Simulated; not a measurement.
# BaAg2S2, r2SCAN: a self-consistent calculation at fixed positions

Program: an electronic-structure code (development build), plane waves with its own PAW datasets. The cell is strained, with displaced atoms. It was generated, and needn't be a real material.

## Input

Lengths are in Å, energies in eV and positions fractional. Keys for the starting density, mixing and convergence are left out.

```yaml
crystal:
  lattice:
    - [4.263552, -0.019651, 0.028105]
    - [-2.148794, 3.850053, -0.074002]
    - [0.046098, -0.113543, 7.240436]
  atoms:
    - { symbol: Ba, position: [0.014824, 0.993637, 0.007127] }
    - { symbol: Ag, position: [0.33381, 0.657965, 0.633176] }
    - { symbol: Ag, position: [0.656312, 0.3473, 0.377198] }
    - { symbol: S, position: [0.336483, 0.683546, 0.25608] }
    - { symbol: S, position: [0.661516, 0.291826, 0.76253] }
kpoints:
  mp_grid: { grid: [5, 5, 3], shift: [0.0, 0.0, 0.5] }
magnetization:
  spin_polarized: false
scf:
  occupations: { method: gaussian, width: 0.1096 }
  lower_state_search: "off"
hamiltonian:
  pseudopotentials: { kind: paw }
  xc: r2scan
basis:
  ecutwfc: 500
```

## Result

- Free energy: -22989.1202 eV per cell, -4597.8240 eV per atom (its zero depends on the PAW datasets)
- Energy extrapolated to zero smearing: -22989.1202 eV per cell
- Valence electrons: 60
- k-points at the start of the run: 38
- Spin: not polarised

Electrons near each atom are the smooth valence density's integral over a sphere (radii in Å: Ba 1.40, Ag 1.40, S 1.32). The spheres may overlap, only waves up to 11 Å⁻¹ are summed, and the values aren't ionic charges.

| Atom | Electrons |
|---|---|
| Ba 1 | 7.41 |
| Ag 2 | 17.99 |
| Ag 3 | 17.98 |
| S 4 | 5.37 |
| S 5 | 5.36 |

Long-wave Fourier components of the smooth valence density, as the integral over the cell of the density times exp(-iG·r), in electrons:

| h k l | d, Å | Re | Im |
|---|---|---|---|
| 0 0 1 | 7.237 | -16.1 | 0.43 |
| 0 1 0 | 3.839 | -13.9 | 0.27 |
| 1 -1 0 | 3.741 | -11.5 | -0.88 |
| 1 0 0 | 3.713 | -14.2 | -0.94 |
| 0 0 2 | 3.619 | -3.46 | 0.47 |
| 0 1 -1 | 3.436 | 25.3 | -0.06 |
| 1 -1 1 | 3.360 | -1.43 | -1.51 |
| 0 1 1 | 3.348 | 4.37 | 0.36 |
| 1 0 -1 | 3.309 | 2.64 | -0.27 |
| 1 0 1 | 3.299 | 25.0 | -0.32 |
| 1 -1 -1 | 3.288 | 24.3 | 1.74 |
| 0 1 -2 | 2.675 | -14.8 | -0.33 |
| 1 -1 2 | 2.636 | 26.5 | -1.47 |
| 1 0 -2 | 2.597 | 24.3 | 2.16 |

This state isn't known to be the ground state.
